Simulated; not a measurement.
# CoSe4SnMn2, PBE +U: a self-consistent calculation at fixed positions

Program: an electronic-structure code (development build), plane waves with its own PAW datasets. The cell is a known structure type with other elements put in, then strained and with its atoms displaced. It was generated, and needn't be a real material.

## Input

Lengths are in Å, energies in eV and positions fractional. Keys for the starting density, mixing and convergence are left out.

```yaml
crystal:
  lattice:
    - [-0.111334, 5.802475, 0.032073]
    - [5.753182, -0.111334, 0.041347]
    - [2.779652, 2.813556, -5.648621]
  atoms:
    - { symbol: Co, position: [0.995272, 0.020896, 0.996344], spin: 3, spin_axis: [0.4031, 0.40802, -0.81916] }
    - { symbol: Se, position: [0.361919, 0.37799, 0.740987] }
    - { symbol: Se, position: [0.659207, 0.11817, 0.233696] }
    - { symbol: Se, position: [0.921856, 0.895135, 0.748359] }
    - { symbol: Se, position: [0.100872, 0.64751, 0.250995] }
    - { symbol: Sn, position: [0.501108, 0.499608, 0.013477] }
    - { symbol: Mn, position: [0.69145, 0.219839, 0.531765], spin: -4.5, spin_axis: [0.4031, 0.40802, -0.81916] }
    - { symbol: Mn, position: [0.256001, 0.739736, 0.51926], spin: 4.5, spin_axis: [0.4031, 0.40802, -0.81916] }
kpoints:
  mp_grid: { grid: [4, 4, 3], shift: [0.0, 0.5, 0.5] }
magnetization:
  noncollinear: true
  spin_orbit: false
scf:
  occupations: { method: fermi_dirac }
hamiltonian:
  pseudopotentials: { kind: paw }
  xc: pbe
  hubbard:
    projectors: all-electron-ortho-atomic
    sites:
      - { species: Co, l: d, u_eff: 2.58 }
      - { species: Mn, l: d, u_eff: 5.61 }
basis:
  ecutwfc: 420
```

## Result

- Free energy: -40821.8669 eV per cell, -5102.7334 eV per atom (its zero depends on the PAW datasets)
- Energy extrapolated to zero smearing: -40821.8364 eV per cell
- Valence electrons: 125
- k-points at the start of the run: 48
- Spin: spinor wavefunctions
- Total spin moment of the cell: about (3.0, 3.1, -6.2) μB

Electrons near each atom are the smooth valence density's integral over a sphere (radii in Å: Co 1.39, Se 1.40, Sn 1.40, Mn 1.40). The spheres may overlap, only waves up to 11 Å⁻¹ are summed, and the values aren't ionic charges. The spin moments are the program's own, under a smooth weight round each atom that overlaps its neighbours', so an atom can show some of a neighbour's spin and they needn't add up to the total.

| Atom | Electrons | Spin moment (x, y, z), μB |
|---|---|---|
| Co 1 | 16.73 | -0.69, -0.70, 1.41 |
| Se 2 | 15.36 | 0.01, 0.01, -0.03 |
| Se 3 | 15.33 | 0.00, 0.00, 0.01 |
| Se 4 | 15.25 | -0.01, -0.01, 0.02 |
| Se 5 | 15.11 | -0.01, -0.01, 0.02 |
| Sn 6 | 12.27 | -0.01, -0.01, 0.02 |
| Mn 7 | 14.02 | 1.70, 1.72, -3.46 |
| Mn 8 | 14.14 | 1.68, 1.70, -3.42 |

Eigenvalues of the Hubbard occupation matrices (spin and orbital together):

- Co 1 3d: 0.11 0.13 0.88 0.91 0.95 0.97 0.97 0.97 0.98 0.98
- Mn 7 3d: 0.02 0.03 0.06 0.08 0.09 0.99 0.99 0.99 1.00 1.00
- Mn 8 3d: 0.03 0.04 0.07 0.09 0.09 0.99 0.99 0.99 0.99 1.00

Long-wave Fourier components of the smooth valence density, as its integral over the cell times exp(-iG·r), in electrons:

| h k l | d, Å | Re | Im |
|---|---|---|---|
| 0 0 1 | 5.685 | 1.44 | 3.59 |
| 1 0 0 | 5.190 | 5.85 | -0.94 |
| 0 1 0 | 5.162 | 8.26 | -1.19 |
| 1 0 1 | 5.142 | 15.1 | 3.19 |
| 0 1 1 | 5.101 | 7.74 | -2.10 |
| 1 -1 0 | 4.164 | 1.30 | 0.00 |
| 1 1 1 | 4.006 | 2.29 | -2.31 |
| 1 -1 1 | 3.363 | 41.9 | 44.9 |
| 1 -1 -1 | 3.356 | 40.8 | -38.7 |
| 1 1 0 | 3.303 | 47.8 | 49.8 |
| 1 1 2 | 3.247 | 40.5 | -47.6 |
| 1 0 -1 | 3.189 | 2.88 | 2.82 |
| 0 1 -1 | 3.186 | 1.20 | -3.11 |
| 1 0 2 | 3.156 | -2.71 | 5.50 |

This state isn't known to be the ground state.
